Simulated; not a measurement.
# Ba3Sb4Li4, PBE: a self-consistent calculation at fixed positions

Program: an electronic-structure code (development build), plane waves with its own PAW datasets. The cell is a known structure type with other elements put in, at an estimated volume. It was generated, and needn't be a real material.

## Input

Lengths are in Å, energies in eV and positions fractional. Keys for the starting density, mixing and convergence are left out.

```yaml
crystal:
  lattice:
    - [0.0, 7.465251, 0.0]
    - [4.89469, 0.0, 0.0]
    - [2.447345, 3.732625, -8.139605]
  atoms:
    - { symbol: Ba, position: [0.0, 0.0, 0.0] }
    - { symbol: Ba, position: [0.6315, 0.1315, 0.737] }
    - { symbol: Ba, position: [0.3685, 0.8685, 0.263] }
    - { symbol: Sb, position: [0.67334, 0.5, 0.0] }
    - { symbol: Sb, position: [0.32666, 0.5, 0.0] }
    - { symbol: Sb, position: [0.21219, 0.21219, 0.57562] }
    - { symbol: Sb, position: [0.78781, 0.78781, 0.42438] }
    - { symbol: Li, position: [0.6221, 0.3211, 0.3578] }
    - { symbol: Li, position: [0.0201, 0.3211, 0.3578] }
    - { symbol: Li, position: [0.3779, 0.6789, 0.6422] }
    - { symbol: Li, position: [0.9799, 0.6789, 0.6422] }
kpoints:
  mp_grid: { grid: [3, 4, 3], shift: [0.0, 0.5, 0.5] }
magnetization:
  spin_polarized: false
scf:
  occupations: { method: fermi_dirac }
  lower_state_search: "off"
hamiltonian:
  pseudopotentials: { kind: paw }
  xc: pbe
basis:
  ecutwfc: 420
```

## Result

- Free energy: -44614.8391 eV per cell, -4055.8945 eV per atom (its zero depends on the PAW datasets)
- Energy extrapolated to zero smearing: -44614.8341 eV per cell
- Valence electrons: 102
- k-points at the start of the run: 12
- Spin: not polarised

Electrons near each atom are the smooth valence density's integral over a sphere (radii in Å: Ba 1.40, Sb 1.40, Li 1.40). The spheres may overlap, only waves up to 11 Å⁻¹ are summed, and the values aren't ionic charges.

| Atom | Electrons |
|---|---|
| Ba 1 | 7.39 |
| Ba 2 | 7.41 |
| Ba 3 | 7.41 |
| Sb 4 | 13.31 |
| Sb 5 | 13.31 |
| Sb 6 | 13.21 |
| Sb 7 | 13.21 |
| Li 8 | 2.64 |
| Li 9 | 2.64 |
| Li 10 | 2.64 |
| Li 11 | 2.64 |

Long-wave Fourier components of the smooth valence density, as its integral over the cell times exp(-iG·r), in electrons:

| h k l | d, Å | Re | Im |
|---|---|---|---|
| 0 0 1 | 8.140 | 3.12 | 0.00 |
| 1 0 0 | 6.786 | -7.44 | 0.00 |
| 1 0 1 | 6.786 | -7.44 | 0.00 |
| 0 1 0 | 4.687 | -7.62 | 0.00 |
| 0 1 1 | 4.687 | -7.62 | 0.00 |
| 1 0 -1 | 4.389 | -13.8 | 0.00 |
| 1 0 2 | 4.389 | -13.8 | 0.00 |
| 1 1 1 | 4.093 | 24.5 | 0.00 |
| 1 -1 0 | 4.093 | 24.5 | 0.00 |
| 0 0 2 | 4.070 | 27.9 | 0.00 |
| 2 0 1 | 3.733 | 16.5 | 0.00 |
| 1 1 0 | 3.657 | -1.86 | 0.00 |
| 1 1 2 | 3.657 | -1.86 | 0.00 |
| 1 -1 1 | 3.657 | -1.86 | 0.00 |

This state isn't known to be the ground state.
